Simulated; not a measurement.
# Hf2B2O3N, PBE0: a self-consistent calculation at fixed positions

Program: an electronic-structure code (development build), plane waves with its own PAW datasets. The cell is a crystal's, with a point defect. It was generated, and needn't be a real material.

## Input

Lengths are in Å, energies in eV and positions fractional. Keys for the starting density, mixing and convergence are left out.

```yaml
crystal:
  lattice:
    - [0.058582, 4.486247, -0.147871]
    - [4.587606, 0.058582, -0.056773]
    - [2.367142, 2.387142, -3.505218]
  atoms:
    - { symbol: Hf, position: [0.497739, 0.50105, 0.005866] }
    - { symbol: Hf, position: [0.253346, 0.748173, 0.494953] }
    - { symbol: B, position: [0.983406, 0.981998, 0.0192] }
    - { symbol: B, position: [0.750646, 0.244632, 0.506335] }
    - { symbol: O, position: [0.370244, 0.276479, 0.752363] }
    - { symbol: O, position: [0.709475, 0.123497, 0.263851] }
    - { symbol: "N", position: [0.876293, 0.972021, 0.750119] }
    - { symbol: O, position: [0.04788, 0.635014, 0.245584] }
kpoints:
  mp_grid: { grid: [3, 3, 3], shift: [0, 0, 0] }
magnetization:
  spin_polarized: false
scf:
  occupations: { method: fermi_dirac, width: 0.0203 }
hamiltonian:
  pseudopotentials: { kind: paw }
  xc: pbe0
total_charge: -1
basis:
  ecutwfc: 420
```

## Result

The hybrid ran on the mesh above. Its free energy and density were then corrected to a 5×5×5 mesh, by adding the change that a PBE run showed between the two meshes.

- Free energy: -33812.1733 eV per cell, -4226.5217 eV per atom (its zero depends on the PAW datasets)
- Valence electrons: 82
- k-points at the start of the run: 14
- Spin: not polarised

Electrons near each atom are the smooth valence density's integral over a sphere (radii in Å: Hf 1.40, B 1.15, O 0.95, N 1.02). The spheres may overlap, only waves up to 11 Å⁻¹ are summed, and the values aren't ionic charges.

| Atom | Electrons |
|---|---|
| Hf 1 | 25.10 |
| Hf 2 | 25.10 |
| B 3 | 3.99 |
| B 4 | 3.95 |
| O 5 | 5.99 |
| O 6 | 5.97 |
| N 7 | 5.32 |
| O 8 | 6.02 |

Long-wave Fourier components of the smooth valence density, as its integral over the cell times exp(-iG·r), in electrons:

| h k l | d, Å | Re | Im |
|---|---|---|---|
| 1 0 1 | 3.858 | -14.5 | 14.5 |
| 0 1 1 | 3.844 | -13.6 | -14.4 |
| 0 1 0 | 3.759 | -15.2 | 14.8 |
| 1 0 0 | 3.630 | -15.6 | -15.7 |
| 0 0 1 | 3.397 | -0.21 | -2.27 |
| 1 1 1 | 3.244 | 1.18 | -2.03 |
| 1 -1 0 | 3.165 | -0.98 | 0.49 |
| 1 1 2 | 2.426 | 31.1 | -11.7 |
| 1 -1 1 | 2.351 | 31.1 | 10.8 |
| 0 2 1 | 2.293 | 20.5 | -0.16 |
| 1 -1 -1 | 2.281 | 29.1 | -11.3 |
| 1 1 0 | 2.273 | 29.0 | 11.4 |
| 2 0 1 | 2.239 | 19.4 | -0.15 |
| 1 0 2 | 2.077 | -13.7 | -13.3 |

This state isn't known to be the ground state.
